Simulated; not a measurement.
# F2PbCs2, r2SCAN: a self-consistent calculation at fixed positions

Program: an electronic-structure code (development build), plane waves with its own PAW datasets. The cell is a known structure type with other elements put in, at an estimated volume. It was generated, and needn't be a real material.

## Input

Lengths are in Å, energies in eV and positions fractional. Keys for the starting density, mixing and convergence are left out.

```yaml
crystal:
  lattice:
    - [0.0, 4.428036, 0.0]
    - [4.428036, 0.0, 0.0]
    - [2.214018, 2.214018, -7.38515]
  atoms:
    - { symbol: F, position: [0.136, 0.136, 0.728] }
    - { symbol: F, position: [0.864, 0.864, 0.272] }
    - { symbol: Pb, position: [0.0, 0.0, 0.0] }
    - { symbol: Cs, position: [0.343, 0.343, 0.314] }
    - { symbol: Cs, position: [0.657, 0.657, 0.686] }
kpoints:
  mp_grid: { grid: [4, 4, 3], shift: [0.5, 0.5, 0.5] }
magnetization:
  spin_polarized: false
scf:
  occupations: { method: fermi_dirac, width: 0.0118 }
  lower_state_search: "off"
hamiltonian:
  pseudopotentials: { kind: paw }
  xc: r2scan
basis:
  ecutwfc: 500
```

## Result

- Free energy: -24914.5850 eV per cell, -4982.9170 eV per atom (its zero depends on the PAW datasets)
- Energy extrapolated to zero smearing: -24914.5850 eV per cell
- Valence electrons: 46
- k-points at the start of the run: 16
- Spin: not polarised

Electrons near each atom are the smooth valence density's integral over a sphere (radii in Å: F 0.96, Pb 1.40, Cs 1.40). The spheres may overlap, only waves up to 11 Å⁻¹ are summed, and the values aren't ionic charges.

| Atom | Electrons |
|---|---|
| F 1 | 6.79 |
| F 2 | 6.79 |
| Pb 3 | 12.26 |
| Cs 4 | 6.69 |
| Cs 5 | 6.69 |

Long-wave Fourier components of the smooth valence density, as its integral over the cell times exp(-iG·r), in electrons:

| h k l | d, Å | Re | Im |
|---|---|---|---|
| 0 0 1 | 7.385 | 5.08 | 0.00 |
| 0 1 0 | 4.242 | 12.7 | 0.00 |
| 0 1 1 | 4.242 | 12.7 | 0.00 |
| 1 0 0 | 4.242 | 12.7 | 0.00 |
| 1 0 1 | 4.242 | 12.7 | 0.00 |
| 0 0 2 | 3.693 | -8.16 | 0.00 |
| 0 1 2 | 3.292 | 5.38 | 0.00 |
| 0 1 -1 | 3.292 | 5.38 | 0.00 |
| 1 0 2 | 3.292 | 5.38 | 0.00 |
| 1 0 -1 | 3.292 | 5.38 | 0.00 |
| 1 1 1 | 3.131 | 25.5 | 0.00 |
| 1 -1 0 | 3.131 | 25.5 | 0.00 |
| 1 1 0 | 2.883 | 3.26 | 0.00 |
| 1 1 2 | 2.883 | 3.26 | 0.00 |

This state isn't known to be the ground state.
